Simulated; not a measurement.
# Si2Pd2Th, PBE: a self-consistent calculation at fixed positions

Program: an electronic-structure code (development build), plane waves with its own PAW datasets. The cell is a known structure type with other elements put in, at an estimated volume. It was generated, and needn't be a real material.

## Input

Lengths are in Å, energies in eV and positions fractional. Keys for the starting density, mixing and convergence are left out.

```yaml
crystal:
  lattice:
    - [0.0, 4.219414, 0.0]
    - [4.219414, 0.0, 0.0]
    - [2.109707, 2.109707, -5.082454]
  atoms:
    - { symbol: Si, position: [0.375, 0.375, 0.25] }
    - { symbol: Si, position: [0.625, 0.625, 0.75] }
    - { symbol: Pd, position: [0.75, 0.25, 0.5] }
    - { symbol: Pd, position: [0.25, 0.75, 0.5] }
    - { symbol: Th, position: [0.0, 0.0, 0.0] }
kpoints:
  mp_grid: { grid: [5, 5, 4], shift: [0.5, 0.5, 0.0] }
magnetization:
  spin_polarized: false
scf:
  occupations: { method: fermi_dirac }
  lower_state_search: "off"
hamiltonian:
  pseudopotentials: { kind: paw }
  xc: pbe
basis:
  ecutwfc: 420
```

## Result

- Free energy: -28455.6860 eV per cell, -5691.1372 eV per atom (its zero depends on the PAW datasets)
- Energy extrapolated to zero smearing: -28455.6535 eV per cell
- Valence electrons: 56
- k-points at the start of the run: 33
- Spin: not polarised

Electrons near each atom are the smooth valence density's integral over a sphere (radii in Å: Si 1.40, Pd 1.40, Th 1.40). The spheres may overlap, only waves up to 11 Å⁻¹ are summed, and the values aren't ionic charges.

| Atom | Electrons |
|---|---|
| Si 1 | 3.63 |
| Si 2 | 3.63 |
| Pd 3 | 17.56 |
| Pd 4 | 17.56 |
| Th 5 | 8.48 |

Long-wave Fourier components of the smooth valence density, as its integral over the cell times exp(-iG·r), in electrons:

| h k l | d, Å | Re | Im |
|---|---|---|---|
| 0 0 1 | 5.082 | -22.8 | 0.00 |
| 0 1 0 | 3.897 | 3.15 | 0.00 |
| 0 1 1 | 3.897 | 3.15 | 0.00 |
| 1 0 0 | 3.897 | 3.15 | 0.00 |
| 1 0 1 | 3.897 | 3.15 | 0.00 |
| 1 1 1 | 2.984 | -17.4 | 0.00 |
| 1 -1 0 | 2.984 | -17.4 | 0.00 |
| 0 1 2 | 2.642 | 3.74 | 0.00 |
| 0 1 -1 | 2.642 | 3.74 | 0.00 |
| 1 0 2 | 2.642 | 3.74 | 0.00 |
| 1 0 -1 | 2.642 | 3.74 | 0.00 |
| 1 1 0 | 2.573 | 22.8 | 0.00 |
| 1 1 2 | 2.573 | 22.8 | 0.00 |
| 1 -1 1 | 2.573 | 22.8 | 0.00 |

This state isn't known to be the ground state.
